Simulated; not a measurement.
# KGa6, PBE: a self-consistent calculation at fixed positions

Program: an electronic-structure code (development build), plane waves with its own PAW datasets. The cell is a known structure type with other elements put in, then strained and with its atoms displaced. It was generated, and needn't be a real material.

## Input

Lengths are in Å, energies in eV and positions fractional. Keys for the starting density, mixing and convergence are left out.

```yaml
crystal:
  lattice:
    - [5.367691, -0.188614, -0.01205]
    - [-0.188614, 5.099795, 0.039656]
    - [-0.01205, 0.039656, 4.970019]
  atoms:
    - { symbol: K, position: [0.043597, 0.006266, 0.00222] }
    - { symbol: Ga, position: [0.205447, 0.496396, 0.515872] }
    - { symbol: Ga, position: [0.469692, 0.194743, 0.498161] }
    - { symbol: Ga, position: [0.797692, 0.524125, 0.51972] }
    - { symbol: Ga, position: [0.512564, 0.799037, 0.512303] }
    - { symbol: Ga, position: [0.515116, 0.494092, 0.202397] }
    - { symbol: Ga, position: [0.500542, 0.488492, 0.780311] }
kpoints:
  mp_grid: { grid: [4, 4, 4], shift: [0.5, 0.0, 0.0] }
magnetization:
  spin_polarized: false
scf:
  occupations: { method: fermi_dirac }
  lower_state_search: "off"
hamiltonian:
  pseudopotentials: { kind: paw }
  xc: pbe
basis:
  ecutwfc: 420
```

## Result

- Free energy: -24225.3267 eV per cell, -3460.7610 eV per atom (its zero depends on the PAW datasets)
- Energy extrapolated to zero smearing: -24225.2979 eV per cell
- Valence electrons: 87
- k-points at the start of the run: 32
- Spin: not polarised

Electrons near each atom are the smooth valence density's integral over a sphere (radii in Å: K 1.40, Ga 1.40). The spheres may overlap, only waves up to 11 Å⁻¹ are summed, and the values aren't ionic charges.

| Atom | Electrons |
|---|---|
| K 1 | 7.82 |
| Ga 2 | 13.25 |
| Ga 3 | 13.49 |
| Ga 4 | 13.23 |
| Ga 5 | 13.54 |
| Ga 6 | 13.26 |
| Ga 7 | 13.86 |

Long-wave Fourier components of the smooth valence density, as its integral over the cell times exp(-iG·r), in electrons:

| h k l | d, Å | Re | Im |
|---|---|---|---|
| 1 0 0 | 5.357 | -32.0 | -2.15 |
| 0 1 0 | 5.090 | -30.6 | 0.08 |
| 0 0 1 | 4.970 | -32.3 | 3.43 |
| 1 -1 0 | 3.830 | 18.2 | -3.91 |
| 1 0 -1 | 3.650 | 14.4 | 0.30 |
| 1 0 1 | 3.636 | 15.4 | -0.51 |
| 0 1 1 | 3.584 | 13.6 | -4.20 |
| 1 1 0 | 3.564 | 9.12 | -1.79 |
| 0 1 -1 | 3.528 | 14.8 | 0.51 |
| 1 -1 -1 | 3.055 | 17.7 | -1.04 |
| 1 -1 1 | 3.013 | 15.4 | -1.65 |
| 1 1 1 | 2.908 | 23.2 | -2.25 |
| 1 1 -1 | 2.885 | 23.6 | -0.68 |
| 2 0 0 | 2.679 | 22.8 | -1.89 |

This state isn't known to be the ground state.
